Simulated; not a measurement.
# Ni2Na2F6, PBE +U: a self-consistent calculation at fixed positions

Program: an electronic-structure code (development build), plane waves with its own PAW datasets. The cell matches entry 2300484 of the Crystallography Open Database, at 1.010 times its volume per atom.

## Input

Lengths are in Å, energies in eV and positions fractional. Keys for the starting density, mixing and convergence are left out.

```yaml
crystal:
  lattice:
    - [1.51979923, 5.04362236, 0.0]
    - [1.51979923, -5.04362236, 0.0]
    - [0.0, 0.0, -7.4186912]
  atoms:
    - { symbol: Ni, position: [0.0, 0.0, 0.0], spin: 2.0 }
    - { symbol: Ni, position: [0.0, 0.0, 0.5], spin: -2.0 }
    - { symbol: Na, position: [0.254, 0.746, 0.75], spin: 0.0 }
    - { symbol: Na, position: [0.746, 0.254, 0.25], spin: 0.0 }
    - { symbol: F, position: [0.9276, 0.0724, 0.75], spin: 0.0 }
    - { symbol: F, position: [0.0724, 0.9276, 0.25], spin: 0.0 }
    - { symbol: F, position: [0.6273, 0.3727, 0.9424], spin: 0.0 }
    - { symbol: F, position: [0.3727, 0.6273, 0.4424], spin: 0.0 }
    - { symbol: F, position: [0.3727, 0.6273, 0.0576], spin: 0.0 }
    - { symbol: F, position: [0.6273, 0.3727, 0.5576], spin: 0.0 }
kpoints:
  mp_grid: { grid: [6, 6, 3], shift: [0.5, 0.5, 0.5] }
magnetization:
  spin_polarized: true
scf:
  occupations: { method: fermi_dirac, width: 0.012 }
hamiltonian:
  pseudopotentials: { kind: paw }
  xc: pbe
  hubbard:
    projectors: all-electron-ortho-atomic
    sites: [{ species: Ni, l: d, u_eff: 2.03 }]
basis:
  ecutwfc: 420
```

## Result

- Free energy: -19506.5456 eV per cell, -1950.6546 eV per atom (its zero depends on the PAW datasets)
- Energy extrapolated to zero smearing: -19506.5456 eV per cell
- Valence electrons: 96
- k-points at the start of the run: 33
- Spin: collinear
- Total spin moment of the cell: about 0.0 μB

Electrons near each atom are the smooth valence density's integral over a sphere (radii in Å: Ni 1.38, Na 1.40, F 0.96). The spheres may overlap, only waves up to 11 Å⁻¹ are summed, and the values aren't ionic charges. The spin moments are the program's own, from other spheres that don't overlap.

| Atom | Electrons | Spin moment, μB |
|---|---|---|
| Ni 1 | 17.63 | 1.67 |
| Ni 2 | 17.63 | -1.67 |
| Na 3 | 8.34 | 0.00 |
| Na 4 | 8.34 | 0.00 |
| F 5 | 6.74 | 0.00 |
| F 6 | 6.74 | 0.00 |
| F 7 | 6.72 | 0.08 |
| F 8 | 6.72 | -0.08 |
| F 9 | 6.72 | 0.08 |
| F 10 | 6.72 | -0.08 |

Long-wave Fourier components of the smooth valence density, as its integral over the cell times exp(-iG·r), in electrons:

| h k l | d, Å | Re | Im |
|---|---|---|---|
| 1 -1 0 | 5.044 | 23.4 | 0.00 |
| 1 -1 1 | 4.171 | -1.79 | 0.00 |
| 1 -1 -1 | 4.171 | 1.79 | 0.00 |
| 0 0 2 | 3.709 | 20.7 | 0.00 |
| 1 -1 2 | 2.988 | 32.8 | 0.00 |
| 1 -1 -2 | 2.988 | 32.8 | 0.00 |
| 0 1 0 | 2.910 | 20.7 | 0.00 |
| 1 0 0 | 2.910 | 20.7 | 0.00 |
| 0 1 1 | 2.709 | -2.93 | 0.00 |
| 0 1 -1 | 2.709 | 2.93 | 0.00 |
| 1 0 1 | 2.709 | 2.93 | 0.00 |
| 1 0 -1 | 2.709 | -2.93 | 0.00 |
| 2 -2 0 | 2.522 | 14.7 | 0.00 |
| 2 -2 1 | 2.388 | -8.31 | 0.00 |

This state isn't known to be the ground state.
